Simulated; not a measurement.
# Pt4P8, r2SCAN: a self-consistent calculation at fixed positions

Program: an electronic-structure code (development build), plane waves with its own PAW datasets. The cell matches entry 9015563 of the Crystallography Open Database, at 0.964 times its volume per atom.

## Input

Lengths are in Å, energies in eV and positions fractional. Keys for the starting density, mixing and convergence are left out.

```yaml
crystal:
  lattice:
    - [5.62636297, 0.0, 0.0]
    - [0.0, 5.62636297, 0.0]
    - [0.0, 0.0, 5.62636297]
  atoms:
    - { symbol: Pt, position: [0.0, 0.0, 0.0] }
    - { symbol: Pt, position: [0.5, 0.0, 0.5] }
    - { symbol: Pt, position: [0.5, 0.5, 0.0] }
    - { symbol: Pt, position: [0.0, 0.5, 0.5] }
    - { symbol: P, position: [0.394, 0.394, 0.394] }
    - { symbol: P, position: [0.106, 0.606, 0.894] }
    - { symbol: P, position: [0.894, 0.106, 0.606] }
    - { symbol: P, position: [0.606, 0.894, 0.106] }
    - { symbol: P, position: [0.606, 0.606, 0.606] }
    - { symbol: P, position: [0.894, 0.394, 0.106] }
    - { symbol: P, position: [0.106, 0.894, 0.394] }
    - { symbol: P, position: [0.394, 0.106, 0.894] }
kpoints:
  mp_grid: { grid: [3, 3, 3], shift: [0.5, 0.5, 0.5] }
magnetization:
  spin_polarized: false
scf:
  occupations: { method: cold, width: 0.0444 }
  lower_state_search: "off"
hamiltonian:
  pseudopotentials: { kind: paw }
  xc: r2scan
basis:
  ecutwfc: 500
```

## Result

- Free energy: -56229.4235 eV per cell, -4685.7853 eV per atom (its zero depends on the PAW datasets)
- Energy extrapolated to zero smearing: -56229.4235 eV per cell
- Valence electrons: 112
- k-points at the start of the run: 4
- Spin: not polarised

Electrons near each atom are the smooth valence density's integral over a sphere (radii in Å: Pt 1.40, P 1.39). The spheres may overlap, only waves up to 11 Å⁻¹ are summed, and the values aren't ionic charges.

| Atom | Electrons |
|---|---|
| Pt 1 | 17.54 |
| Pt 2 | 17.54 |
| Pt 3 | 17.54 |
| Pt 4 | 17.54 |
| P 5 | 5.18 |
| P 6 | 5.18 |
| P 7 | 5.18 |
| P 8 | 5.18 |
| P 9 | 5.18 |
| P 10 | 5.18 |
| P 11 | 5.18 |
| P 12 | 5.18 |

Long-wave Fourier components of the smooth valence density, as the integral over the cell of the density times exp(-iG·r), in electrons:

| h k l | d, Å | Re | Im |
|---|---|---|---|
| 1 1 1 | 3.248 | 38.4 | 0.00 |
| 1 1 -1 | 3.248 | 38.4 | 0.00 |
| 1 -1 1 | 3.248 | 38.4 | 0.00 |
| 1 -1 -1 | 3.248 | 38.4 | 0.00 |
| 0 0 2 | 2.813 | 43.7 | 0.00 |
| 0 2 0 | 2.813 | 43.7 | 0.00 |
| 2 0 0 | 2.813 | 43.7 | 0.00 |
| 0 2 1 | 2.516 | 5.16 | 0.00 |
| 0 2 -1 | 2.516 | -5.16 | 0.00 |
| 1 0 2 | 2.516 | 5.16 | 0.00 |
| 1 0 -2 | 2.516 | -5.16 | 0.00 |
| 2 1 0 | 2.516 | 5.16 | 0.00 |
| 2 -1 0 | 2.516 | -5.16 | 0.00 |
| 1 1 2 | 2.297 | -2.90 | 0.00 |

This state isn't known to be the ground state.
